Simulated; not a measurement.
# Sc2F6, a composed functional: a self-consistent calculation at fixed positions

Program: an electronic-structure code (development build), plane waves with its own PAW datasets. The cell matches entry 1529440 of the Crystallography Open Database, at 1.031 times its volume per atom.

## Input

Lengths are in Å, energies in eV and positions fractional. Keys for the starting density, mixing and convergence are left out.

```yaml
crystal:
  lattice:
    - [2.548279, 4.413739, 0.0]
    - [-2.548279, 4.413739, 0.0]
    - [0.0, -2.942493, 4.802165]
  atoms:
    - { symbol: Sc, position: [0.0, 0.0, 0.0] }
    - { symbol: Sc, position: [0.5, 0.5, 0.5] }
    - { symbol: F, position: [0.8809, 0.25, 0.75] }
    - { symbol: F, position: [0.6191, 0.8809, 0.75] }
    - { symbol: F, position: [0.25, 0.6191, 0.75] }
    - { symbol: F, position: [0.1191, 0.75, 0.25] }
    - { symbol: F, position: [0.3809, 0.1191, 0.25] }
    - { symbol: F, position: [0.75, 0.3809, 0.25] }
kpoints:
  mp_grid: { grid: [4, 4, 4], shift: [0.0, 0.0, 0.0] }
magnetization:
  spin_polarized: false
scf:
  occupations: { method: cold, width: 0.1057 }
  lower_state_search: "off"
hamiltonian:
  pseudopotentials: { kind: paw }
  xc:
    exchange: { pbe: { weight: 1.0, kappa: 1.105, mu: 0.2079 } }
    correlation: pbesol
total_charge: 2
basis:
  ecutwfc: 420
```

## Result

- Free energy: -9152.1117 eV per cell, -1144.0140 eV per atom (its zero depends on the PAW datasets)
- Energy extrapolated to zero smearing: -9152.1120 eV per cell
- Valence electrons: 62
- k-points at the start of the run: 13
- Spin: not polarised

Electrons near each atom are the smooth valence density's integral over a sphere (radii in Å: Sc 1.40, F 0.96). The spheres may overlap, only waves up to 11 Å⁻¹ are summed, and the values aren't ionic charges.

| Atom | Electrons |
|---|---|
| Sc 1 | 9.96 |
| Sc 2 | 9.96 |
| F 3 | 6.58 |
| F 4 | 6.58 |
| F 5 | 6.58 |
| F 6 | 6.58 |
| F 7 | 6.58 |
| F 8 | 6.58 |

Long-wave Fourier components of the smooth valence density, as its integral over the cell times exp(-iG·r), in electrons:

| h k l | d, Å | Re | Im |
|---|---|---|---|
| 1 1 0 | 3.763 | 18.7 | 0.00 |
| 0 1 -1 | 3.763 | 18.7 | 0.00 |
| 1 0 -1 | 3.763 | 18.7 | 0.00 |
| 0 1 1 | 2.791 | 7.98 | 0.00 |
| 1 0 1 | 2.791 | 7.98 | 0.00 |
| 1 1 -2 | 2.791 | 7.98 | 0.00 |
| 1 2 -1 | 2.548 | -3.15 | 0.00 |
| 1 -1 0 | 2.548 | -3.15 | 0.00 |
| 2 1 -1 | 2.548 | -3.15 | 0.00 |
| 0 0 2 | 2.401 | -17.9 | 0.00 |
| 1 2 -2 | 2.251 | 21.8 | 0.00 |
| 2 1 -2 | 2.251 | -21.8 | 0.00 |
| 1 2 0 | 2.251 | -21.8 | 0.00 |
| 1 -1 1 | 2.251 | -21.8 | 0.00 |

This state isn't known to be the ground state.
